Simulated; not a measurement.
# O4Gd2Na2, r2SCAN: a self-consistent calculation at fixed positions

Program: an electronic-structure code (development build), plane waves with its own PAW datasets. The cell is a slab in vacuum. It was generated, and needn't be a real material.

## Input

Lengths are in Å, energies in eV and positions fractional. Keys for the starting density, mixing and convergence are left out.

```yaml
crystal:
  lattice:
    - [4.728317, 0.0, 0.0]
    - [0.130796, 4.662025, 0.0]
    - [0.0, 0.0, 20.52029124]
  atoms:
    - { symbol: O, position: [0.580454, 0.362128, 0.44518614], spin: 0.0 }
    - { symbol: O, position: [0.636504, 0.877979, 0.58577586], spin: 0.0 }
    - { symbol: O, position: [0.146152, 0.408798, 0.53470234], spin: 0.0 }
    - { symbol: O, position: [0.106643, 0.849773, 0.41422414], spin: 0.0 }
    - { symbol: Gd, position: [0.617367, 0.381931, 0.58152689], spin: 7.0 }
    - { symbol: Gd, position: [0.07542, 0.417161, 0.4354462], spin: 7.0 }
    - { symbol: Na, position: [0.143264, 0.875891, 0.57617547], spin: 0.0 }
    - { symbol: Na, position: [0.650597, 0.880364, 0.44425776], spin: 0.0 }
kpoints:
  mp_grid: { grid: [4, 4, 1], shift: [0.5, 0.5, 0.0] }
magnetization:
  spin_polarized: true
scf:
  occupations: { method: fermi_dirac }
hamiltonian:
  pseudopotentials: { kind: paw }
  xc: r2scan
efield:
  axis: 3
  dipole_correction: true
basis:
  ecutwfc: 500
```

## Result

- Free energy: -23952.1563 eV per cell, -2994.0195 eV per atom (its zero depends on the PAW datasets)
- Energy extrapolated to zero smearing: -23952.1311 eV per cell
- Valence electrons: 78
- k-points at the start of the run: 8
- Spin: collinear
- Total spin moment of the cell: about 14.0 μB

Electrons near each atom are the smooth valence density's integral over a sphere (radii in Å: O 0.95, Gd 1.40, Na 1.40). The spheres may overlap, only waves up to 11 Å⁻¹ are summed, and the values aren't ionic charges. The spin moments are the program's own, from other spheres that don't overlap.

| Atom | Electrons | Spin moment, μB |
|---|---|---|
| O 1 | 5.61 | -0.07 |
| O 2 | 5.63 | -0.02 |
| O 3 | 5.69 | -0.04 |
| O 4 | 5.64 | -0.09 |
| Gd 5 | 15.57 | 6.88 |
| Gd 6 | 15.97 | 6.73 |
| Na 7 | 8.38 | 0.00 |
| Na 8 | 8.45 | 0.00 |

Long-wave Fourier components of the smooth valence density, as the integral over the cell of the density times exp(-iG·r), in electrons:

| h k l | d, Å | Re | Im |
|---|---|---|---|
| 0 0 1 | 20.520 | -69.8 | 1.90 |
| 0 0 2 | 10.260 | 47.7 | -2.23 |
| 0 0 3 | 6.840 | -18.5 | 0.36 |
| 0 0 4 | 5.130 | -10.1 | 3.25 |
| 1 0 0 | 4.726 | 1.57 | 2.22 |
| 0 1 0 | 4.662 | -11.7 | -4.08 |
| 1 0 1 | 4.606 | -5.88 | -9.40 |
| 1 0 -1 | 4.606 | 2.45 | 6.10 |
| 0 1 1 | 4.546 | 11.7 | 5.07 |
| 0 1 -1 | 4.546 | 10.4 | 3.19 |
| 1 0 2 | 4.293 | 8.37 | 12.9 |
| 1 0 -2 | 4.293 | -4.31 | -12.5 |
| 0 1 2 | 4.244 | -10.1 | -6.00 |
| 0 1 -2 | 4.244 | -8.18 | -2.40 |

This state isn't known to be the ground state.
